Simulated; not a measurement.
# Cr3S4, a composed functional: a self-consistent calculation at fixed positions

Program: an electronic-structure code (development build), plane waves with its own PAW datasets. The cell is strained, with displaced atoms. It was generated, and needn't be a real material.

## Input

Lengths are in Å, energies in eV and positions fractional. Keys for the starting density, mixing and convergence are left out.

```yaml
crystal:
  lattice:
    - [0.046327, 3.485865, -0.025472]
    - [2.781857, -1.748316, 5.732727]
    - [5.881821, 0.07695, 0.016682]
  atoms:
    - { symbol: Cr, position: [0.856845, 0.944908, 0.058963] }
    - { symbol: Cr, position: [0.217795, 0.490183, 0.733945] }
    - { symbol: Cr, position: [0.741075, 0.475062, 0.300414] }
    - { symbol: S, position: [0.383492, 0.7383, 0.885657] }
    - { symbol: S, position: [0.649232, 0.291198, 0.03435] }
    - { symbol: S, position: [0.953797, 0.797958, 0.397046] }
    - { symbol: S, position: [0.128725, 0.303459, 0.544372] }
kpoints:
  mp_grid: { grid: [5, 3, 4], shift: [0.5, 0.0, 0.0] }
magnetization:
  spin_polarized: false
scf:
  occupations: { method: gaussian, width: 0.0279 }
  lower_state_search: "off"
hamiltonian:
  pseudopotentials: { kind: paw }
  xc: { exchange: { pbe: 0.6, slater: 0.4 }, correlation: pbesol }
basis:
  ecutwfc: 420
```

## Result

- Free energy: -13589.5989 eV per cell, -1941.3713 eV per atom (its zero depends on the PAW datasets)
- Energy extrapolated to zero smearing: -13589.5958 eV per cell
- Valence electrons: 66
- k-points at the start of the run: 31
- Spin: not polarised

Electrons near each atom are the smooth valence density's integral over a sphere (radii in Å: Cr 1.40, S 1.32). The spheres may overlap, only waves up to 11 Å⁻¹ are summed, and the values aren't ionic charges.

| Atom | Electrons |
|---|---|
| Cr 1 | 13.75 |
| Cr 2 | 14.14 |
| Cr 3 | 13.71 |
| S 4 | 5.36 |
| S 5 | 5.40 |
| S 6 | 5.74 |
| S 7 | 5.85 |

Long-wave Fourier components of the smooth valence density, as the integral over the cell of the density times exp(-iG·r), in electrons:

| h k l | d, Å | Re | Im |
|---|---|---|---|
| 0 1 0 | 5.712 | -14.6 | 1.69 |
| 0 0 1 | 5.272 | 6.07 | -3.31 |
| 0 1 1 | 5.184 | 14.7 | -1.67 |
| 1 -1 0 | 3.347 | 5.41 | 5.47 |
| 1 0 0 | 3.319 | 8.60 | 7.09 |
| 0 1 -1 | 3.227 | 11.6 | 8.33 |
| 0 2 1 | 3.166 | 7.42 | 0.42 |
| 1 0 1 | 3.033 | 22.2 | 5.12 |
| 1 -1 -1 | 2.964 | 22.6 | 10.1 |
| 0 1 2 | 2.939 | 17.4 | -7.54 |
| 0 2 0 | 2.856 | 16.4 | 13.5 |
| 1 -1 1 | 2.705 | -15.0 | 1.12 |
| 1 1 1 | 2.653 | -3.76 | 3.24 |
| 0 0 2 | 2.636 | -4.77 | -0.37 |

This state isn't known to be the ground state. Spin polarisation was switched off, and a magnetic state may lie much lower.
